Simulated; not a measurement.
# Mn2Sb2S4Cl2, a composed functional: a self-consistent calculation at fixed positions

Program: an electronic-structure code (development build), plane waves with its own PAW datasets. The cell is a known structure type with other elements put in, at an estimated volume. It was generated, and needn't be a real material.

## Input

Lengths are in Å, energies in eV and positions fractional. Keys for the starting density, mixing and convergence are left out.

```yaml
crystal:
  lattice:
    - [0.0, 3.811109, 0.0]
    - [6.269046, -1.905554, 0.0]
    - [0.165552, 0.0, -9.484514]
  atoms:
    - { symbol: Mn, position: [0.0, 0.0, 0.5] }
    - { symbol: Sb, position: [0.291, 0.582, 0.8094] }
    - { symbol: Sb, position: [0.709, 0.418, 0.1906] }
    - { symbol: S, position: [0.924, 0.848, 0.757] }
    - { symbol: S, position: [0.076, 0.152, 0.243] }
    - { symbol: Cl, position: [0.366, 0.732, 0.4299] }
    - { symbol: Cl, position: [0.634, 0.268, 0.5701] }
    - { symbol: S, position: [0.36, 0.72, 0.04884] }
    - { symbol: S, position: [0.64, 0.28, 0.95116] }
    - { symbol: Mn, position: [0.0, 0.0, 0.0] }
kpoints:
  mp_grid: { grid: [3, 2, 1], shift: [0, 0, 0] }
magnetization:
  spin_polarized: false
scf:
  occupations: { method: fermi_dirac }
hamiltonian:
  pseudopotentials: { kind: paw }
  xc: { exchange: pbe, correlation: pbe, exx: { coeff: 0.105 } }
basis:
  ecutwfc: 420
```

## Result

The hybrid ran on the mesh above. Its free energy and density were then corrected to a 5×3×2 mesh, by adding the change that a PBE run showed between the two meshes.

- Free energy: -26537.8058 eV per cell, -2653.7806 eV per atom (its zero depends on the PAW datasets)
- Valence electrons: 98
- k-points at the start of the run: 4
- Spin: not polarised

Electrons near each atom are the smooth valence density's integral over a sphere (radii in Å: Mn 1.40, Sb 1.40, S 1.32, Cl 1.28). The spheres may overlap, only waves up to 11 Å⁻¹ are summed, and the values aren't ionic charges.

| Atom | Electrons |
|---|---|
| Mn 1 | 13.89 |
| Sb 2 | 12.96 |
| Sb 3 | 12.96 |
| S 4 | 5.32 |
| S 5 | 5.32 |
| Cl 6 | 6.15 |
| Cl 7 | 6.15 |
| S 8 | 5.32 |
| S 9 | 5.32 |
| Mn 10 | 14.12 |

Long-wave Fourier components of the smooth valence density, as its integral over the cell times exp(-iG·r), in electrons:

| h k l | d, Å | Re | Im |
|---|---|---|---|
| 0 0 1 | 9.485 | 9.30 | 0.00 |
| 0 1 0 | 6.268 | 7.27 | 0.00 |
| 0 1 1 | 5.272 | -18.9 | 0.00 |
| 0 1 -1 | 5.188 | 3.12 | 0.00 |
| 0 0 2 | 4.742 | 13.6 | 0.00 |
| 0 1 2 | 3.814 | 20.2 | 0.00 |
| 0 1 -2 | 3.751 | 40.9 | 0.00 |
| 1 0 0 | 3.646 | 13.6 | 0.00 |
| 1 -1 0 | 3.646 | 13.6 | 0.00 |
| 1 0 1 | 3.409 | 10.2 | 0.00 |
| 1 -1 -1 | 3.409 | 10.1 | 0.00 |
| 1 -1 1 | 3.398 | -10.7 | 0.00 |
| 1 0 -1 | 3.398 | -10.7 | 0.00 |
| 0 0 3 | 3.162 | -15.6 | 0.00 |

This state isn't known to be the ground state.
